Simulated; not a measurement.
# Pt5Sr, PBE: a self-consistent calculation at fixed positions

Program: an electronic-structure code (development build), plane waves with its own PAW datasets. The cell is strained, with displaced atoms. It was generated, and needn't be a real material.

## Input

Lengths are in Å, energies in eV and positions fractional. Keys for the starting density, mixing and convergence are left out.

```yaml
crystal:
  lattice:
    - [5.473409, 0.045987, 0.047112]
    - [-2.696878, 4.627584, -0.062515]
    - [0.038095, -0.036376, 4.514062]
  atoms:
    - { symbol: Pt, position: [0.508026, 0.035073, 0.492046] }
    - { symbol: Pt, position: [0.44885, 0.437529, 0.449841] }
    - { symbol: Pt, position: [0.040416, 0.583745, 0.560433] }
    - { symbol: Pt, position: [0.367871, 0.680121, 0.022635] }
    - { symbol: Pt, position: [0.679828, 0.35628, 0.009287] }
    - { symbol: Sr, position: [0.039182, 0.068051, 0.004399] }
kpoints:
  mp_grid: { grid: [4, 4, 4], shift: [0.0, 0.5, 0.0] }
magnetization:
  spin_polarized: false
scf:
  occupations: { method: fermi_dirac }
  lower_state_search: "off"
hamiltonian:
  pseudopotentials: { kind: paw }
  xc: pbe
basis:
  ecutwfc: 420
```

## Result

- Free energy: -66160.3804 eV per cell, -11026.7301 eV per atom (its zero depends on the PAW datasets)
- Energy extrapolated to zero smearing: -66160.2926 eV per cell
- Valence electrons: 100
- k-points at the start of the run: 32
- Spin: not polarised

Electrons near each atom are the smooth valence density's integral over a sphere (radii in Å: Pt 1.40, Sr 1.40). The spheres may overlap, only waves up to 11 Å⁻¹ are summed, and the values aren't ionic charges.

| Atom | Electrons |
|---|---|
| Pt 1 | 17.20 |
| Pt 2 | 17.28 |
| Pt 3 | 17.01 |
| Pt 4 | 17.05 |
| Pt 5 | 17.06 |
| Sr 6 | 8.17 |

Long-wave Fourier components of the smooth valence density, as its integral over the cell times exp(-iG·r), in electrons:

| h k l | d, Å | Re | Im |
|---|---|---|---|
| 1 0 0 | 4.752 | -23.4 | -6.83 |
| 1 -1 0 | 4.681 | -18.9 | -5.67 |
| 0 1 0 | 4.650 | -20.5 | -2.57 |
| 0 0 1 | 4.513 | -5.76 | -2.89 |
| 1 -1 1 | 3.287 | 8.05 | 0.45 |
| 1 0 1 | 3.283 | 3.13 | 15.9 |
| 0 1 -1 | 3.266 | 3.53 | 0.50 |
| 1 0 -1 | 3.262 | 4.47 | -3.07 |
| 1 -1 -1 | 3.212 | 4.38 | 13.1 |
| 0 1 1 | 3.212 | -2.07 | 0.59 |
| 2 -1 0 | 2.736 | 13.4 | -5.25 |
| 1 1 0 | 2.717 | 12.9 | 8.34 |
| 1 -2 0 | 2.677 | 11.4 | 11.3 |
| 2 0 0 | 2.376 | 19.0 | 0.32 |

This state isn't known to be the ground state.
